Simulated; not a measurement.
# O6EuNb2, revPBE: a self-consistent calculation at fixed positions

Program: an electronic-structure code (development build), plane waves with its own PAW datasets. The cell is a known structure type with other elements put in, at an estimated volume. It was generated, and needn't be a real material.

## Input

Lengths are in Å, energies in eV and positions fractional. Keys for the starting density, mixing and convergence are left out.

```yaml
crystal:
  lattice:
    - [3.84628023, 0.0, 0.0]
    - [0.0, 3.84628023, 0.0]
    - [0.0, 0.0, 7.73402687]
  atoms:
    - { symbol: O, position: [0.0, 0.5, 0.221] }
    - { symbol: O, position: [0.0, 0.5, 0.779] }
    - { symbol: O, position: [0.5, 0.5, 0.5] }
    - { symbol: O, position: [0.5, 0.5, 0.0] }
    - { symbol: Eu, position: [0.0, 0.0, 0.0] }
    - { symbol: O, position: [0.5, 0.0, 0.224] }
    - { symbol: O, position: [0.5, 0.0, 0.776] }
    - { symbol: Nb, position: [0.5, 0.5, 0.2595] }
    - { symbol: Nb, position: [0.5, 0.5, 0.7405] }
kpoints:
  mp_grid: { grid: [5, 5, 3], shift: [0.5, 0.5, 0.5] }
magnetization:
  spin_polarized: false
scf:
  occupations: { method: gaussian, width: 0.0145 }
  lower_state_search: "off"
hamiltonian:
  pseudopotentials: { kind: paw }
  xc: revpbe
basis:
  ecutwfc: 420
```

## Result

- Free energy: -21303.8197 eV per cell, -2367.0911 eV per atom (its zero depends on the PAW datasets)
- Energy extrapolated to zero smearing: -21303.8165 eV per cell
- Valence electrons: 79
- k-points at the start of the run: 18
- Spin: not polarised

Electrons near each atom are the smooth valence density's integral over a sphere (radii in Å: O 0.95, Eu 1.40, Nb 1.40). The spheres may overlap, only waves up to 11 Å⁻¹ are summed, and the values aren't ionic charges.

| Atom | Electrons |
|---|---|
| O 1 | 5.85 |
| O 2 | 5.85 |
| O 3 | 5.87 |
| O 4 | 5.83 |
| Eu 5 | 14.76 |
| O 6 | 5.85 |
| O 7 | 5.85 |
| Nb 8 | 12.50 |
| Nb 9 | 12.50 |

Long-wave Fourier components of the smooth valence density, as its integral over the cell times exp(-iG·r), in electrons:

| h k l | d, Å | Re | Im |
|---|---|---|---|
| 0 0 1 | 7.734 | 17.9 | 0.00 |
| 0 0 2 | 3.867 | -13.9 | 0.00 |
| 0 1 0 | 3.846 | -15.2 | 0.00 |
| 1 0 0 | 3.846 | -15.2 | 0.00 |
| 0 1 1 | 3.444 | 11.5 | 0.00 |
| 0 1 -1 | 3.444 | 11.5 | 0.00 |
| 1 0 1 | 3.444 | 11.8 | 0.00 |
| 1 0 -1 | 3.444 | 11.8 | 0.00 |
| 0 1 2 | 2.727 | 12.1 | 0.00 |
| 0 1 -2 | 2.727 | 12.1 | 0.00 |
| 1 0 2 | 2.727 | 12.4 | 0.00 |
| 1 0 -2 | 2.727 | 12.4 | 0.00 |
| 1 1 0 | 2.720 | 12.2 | 0.00 |
| 1 -1 0 | 2.720 | 12.2 | 0.00 |

This state isn't known to be the ground state.
